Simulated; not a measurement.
# Si6S6Hf6, PBE: a self-consistent calculation at fixed positions

Program: an electronic-structure code (development build), plane waves with its own PAW datasets. The cell is a slab in vacuum. It was generated, and needn't be a real material.

## Input

Lengths are in Å, energies in eV and positions fractional. Keys for the starting density, mixing and convergence are left out.

```yaml
crystal:
  lattice:
    - [8.979209, 0.0, 0.0]
    - [0.00987, -3.583623, 0.0]
    - [0.0, 0.0, 19.599477]
  atoms:
    - { symbol: Si, position: [0.933734, 0.033385, 0.034559] }
    - { symbol: Si, position: [0.786095, 0.072586, 0.221031] }
    - { symbol: Si, position: [0.643129, 0.975265, 0.392886] }
    - { symbol: Si, position: [0.916609, 0.52587, 0.12676] }
    - { symbol: Si, position: [0.686562, 0.591114, 0.295833] }
    - { symbol: Si, position: [0.532593, 0.555673, 0.47456] }
    - { symbol: S, position: [0.449993, 0.528491, 0.14036] }
    - { symbol: S, position: [0.277018, 0.55841, 0.318204] }
    - { symbol: S, position: [0.174222, 0.399192, 0.486412] }
    - { symbol: S, position: [0.341386, 0.004815, 0.017673] }
    - { symbol: S, position: [0.216713, 0.030215, 0.183995] }
    - { symbol: S, position: [0.03925, 0.96605, 0.358993] }
    - { symbol: Hf, position: [0.161626, 0.497659, 0.085376] }
    - { symbol: Hf, position: [0.006398, 0.462617, 0.250975] }
    - { symbol: Hf, position: [0.865819, 0.483709, 0.423175] }
    - { symbol: Hf, position: [0.639167, 0.930194, 0.082986] }
    - { symbol: Hf, position: [0.463205, 0.008471, 0.253696] }
    - { symbol: Hf, position: [0.315362, 0.995847, 0.40425] }
kpoints:
  mp_grid: { grid: [2, 5, 1], shift: [0.5, 0.5, 0.0] }
magnetization:
  spin_polarized: false
scf:
  occupations: { method: fermi_dirac }
  lower_state_search: "off"
hamiltonian:
  pseudopotentials: { kind: paw }
  xc: pbe
basis:
  ecutwfc: 420
```

## Result

- Free energy: -103564.3627 eV per cell, -5753.5757 eV per atom (its zero depends on the PAW datasets)
- Energy extrapolated to zero smearing: -103564.2633 eV per cell
- Valence electrons: 216
- k-points at the start of the run: 5
- Spin: not polarised

Electrons near each atom are the smooth valence density's integral over a sphere (radii in Å: Si 1.40, S 1.32, Hf 1.40). The spheres may overlap, only waves up to 11 Å⁻¹ are summed, and the values aren't ionic charges.

| Atom | Electrons |
|---|---|
| Si 1 | 3.19 |
| Si 2 | 3.50 |
| Si 3 | 3.49 |
| Si 4 | 3.65 |
| Si 5 | 3.53 |
| Si 6 | 3.06 |
| S 7 | 5.38 |
| S 8 | 5.61 |
| S 9 | 5.22 |
| S 10 | 5.20 |
| S 11 | 5.44 |
| S 12 | 5.44 |
| Hf 13 | 24.01 |
| Hf 14 | 23.99 |
| Hf 15 | 23.78 |
| Hf 16 | 23.72 |
| Hf 17 | 23.90 |
| Hf 18 | 24.08 |

Long-wave Fourier components of the smooth valence density, as the integral over the cell of the density times exp(-iG·r), in electrons:

| h k l | d, Å | Re | Im |
|---|---|---|---|
| 0 0 1 | 19.599 | -1.16 | -139 |
| 0 0 2 | 9.800 | 0.09 | 1.78 |
| 1 0 0 | 8.979 | 4.24 | -23.1 |
| 1 0 1 | 8.163 | -24.1 | -1.57 |
| 1 0 -1 | 8.163 | 6.31 | 2.49 |
| 1 0 2 | 6.620 | 4.76 | 10.2 |
| 1 0 -2 | 6.620 | -0.46 | -3.49 |
| 0 0 3 | 6.533 | 3.38 | -54.1 |
| 1 0 3 | 5.283 | -3.18 | -8.05 |
| 1 0 -3 | 5.283 | -2.93 | -1.92 |
| 0 0 4 | 4.900 | -2.60 | -5.03 |
| 2 0 0 | 4.490 | 5.73 | 5.02 |
| 2 0 1 | 4.376 | 9.62 | -69.8 |
| 2 0 -1 | 4.376 | -2.57 | -30.4 |

This state isn't known to be the ground state.
